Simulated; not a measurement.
# Na4Fe4F12, PBE: a self-consistent calculation at fixed positions

Program: an electronic-structure code (development build), plane waves with its own PAW datasets. The cell is a slab in vacuum. It was generated, and needn't be a real material.

## Input

Lengths are in Å, energies in eV and positions fractional. Keys for the starting density, mixing and convergence are left out.

```yaml
crystal:
  lattice:
    - [7.760422, 0.0, 0.0]
    - [-0.079491, 3.042282, 0.0]
    - [0.0, 0.0, 21.501353]
  atoms:
    - { symbol: Na, position: [0.735047, 0.056829, 0.137313] }
    - { symbol: Na, position: [0.707293, 0.618411, 0.366677] }
    - { symbol: Na, position: [0.238601, 0.601038, 0.129133] }
    - { symbol: Na, position: [0.188968, 0.115074, 0.362066] }
    - { symbol: Fe, position: [0.99405, 0.027622, 0.0239] }
    - { symbol: Fe, position: [0.967795, 0.547415, 0.246324] }
    - { symbol: Fe, position: [0.501622, 0.052131, 0.027947] }
    - { symbol: Fe, position: [0.472543, 0.576255, 0.25439] }
    - { symbol: F, position: [0.713977, 0.582277, 0.210832] }
    - { symbol: F, position: [0.700104, 0.134434, 0.438566] }
    - { symbol: F, position: [0.244774, 0.045838, 0.055727] }
    - { symbol: F, position: [0.209471, 0.560611, 0.285819] }
    - { symbol: F, position: [0.034513, 0.096815, 0.195215] }
    - { symbol: F, position: [0.998772, 0.586212, 0.427068] }
    - { symbol: F, position: [0.546354, 0.576025, 0.079625] }
    - { symbol: F, position: [0.510394, 0.164095, 0.310038] }
    - { symbol: F, position: [0.927281, 0.549374, 0.078818] }
    - { symbol: F, position: [0.90971, 0.101233, 0.30273] }
    - { symbol: F, position: [0.414256, 0.055883, 0.189977] }
    - { symbol: F, position: [0.387349, 0.629184, 0.417463] }
kpoints:
  mp_grid: { grid: [3, 6, 1], shift: [0.0, 0.0, 0.0] }
magnetization:
  spin_polarized: false
scf:
  occupations: { method: fermi_dirac }
  lower_state_search: "off"
hamiltonian:
  pseudopotentials: { kind: paw }
  xc: pbe
basis:
  ecutwfc: 420
```

## Result

- Free energy: -33561.0183 eV per cell, -1678.0509 eV per atom (its zero depends on the PAW datasets)
- Energy extrapolated to zero smearing: -33560.4997 eV per cell
- Valence electrons: 184
- k-points at the start of the run: 10
- Spin: not polarised

Electrons near each atom are the smooth valence density's integral over a sphere (radii in Å: Na 1.40, Fe 1.40, F 0.96). The spheres may overlap, only waves up to 11 Å⁻¹ are summed, and the values aren't ionic charges.

| Atom | Electrons |
|---|---|
| Na 1 | 8.42 |
| Na 2 | 8.41 |
| Na 3 | 8.42 |
| Na 4 | 8.36 |
| Fe 5 | 15.38 |
| Fe 6 | 16.10 |
| Fe 7 | 15.59 |
| Fe 8 | 15.90 |
| F 9 | 6.70 |
| F 10 | 6.47 |
| F 11 | 6.71 |
| F 12 | 6.69 |
| F 13 | 6.74 |
| F 14 | 6.46 |
| F 15 | 6.74 |
| F 16 | 6.73 |
| F 17 | 6.71 |
| F 18 | 6.71 |
| F 19 | 6.69 |
| F 20 | 6.47 |

Long-wave Fourier components of the smooth valence density, as its integral over the cell times exp(-iG·r), in electrons:

| h k l | d, Å | Re | Im |
|---|---|---|---|
| 0 0 1 | 21.501 | 31.4 | -121 |
| 0 0 2 | 10.751 | -13.0 | -10.0 |
| 1 0 0 | 7.758 | -0.08 | 0.91 |
| 1 0 1 | 7.297 | 0.73 | -3.81 |
| 1 0 -1 | 7.297 | -0.06 | -4.32 |
| 0 0 3 | 7.167 | 26.4 | -19.2 |
| 1 0 2 | 6.291 | -1.30 | 0.52 |
| 1 0 -2 | 6.291 | 0.30 | 0.20 |
| 0 0 4 | 5.375 | 22.2 | -17.5 |
| 1 0 3 | 5.264 | 0.02 | -4.02 |
| 1 0 -3 | 5.264 | -0.77 | -9.15 |
| 1 0 4 | 4.418 | -5.47 | 2.39 |
| 1 0 -4 | 4.418 | 11.7 | -2.38 |
| 0 0 5 | 4.300 | 17.8 | -46.2 |

This state isn't known to be the ground state.
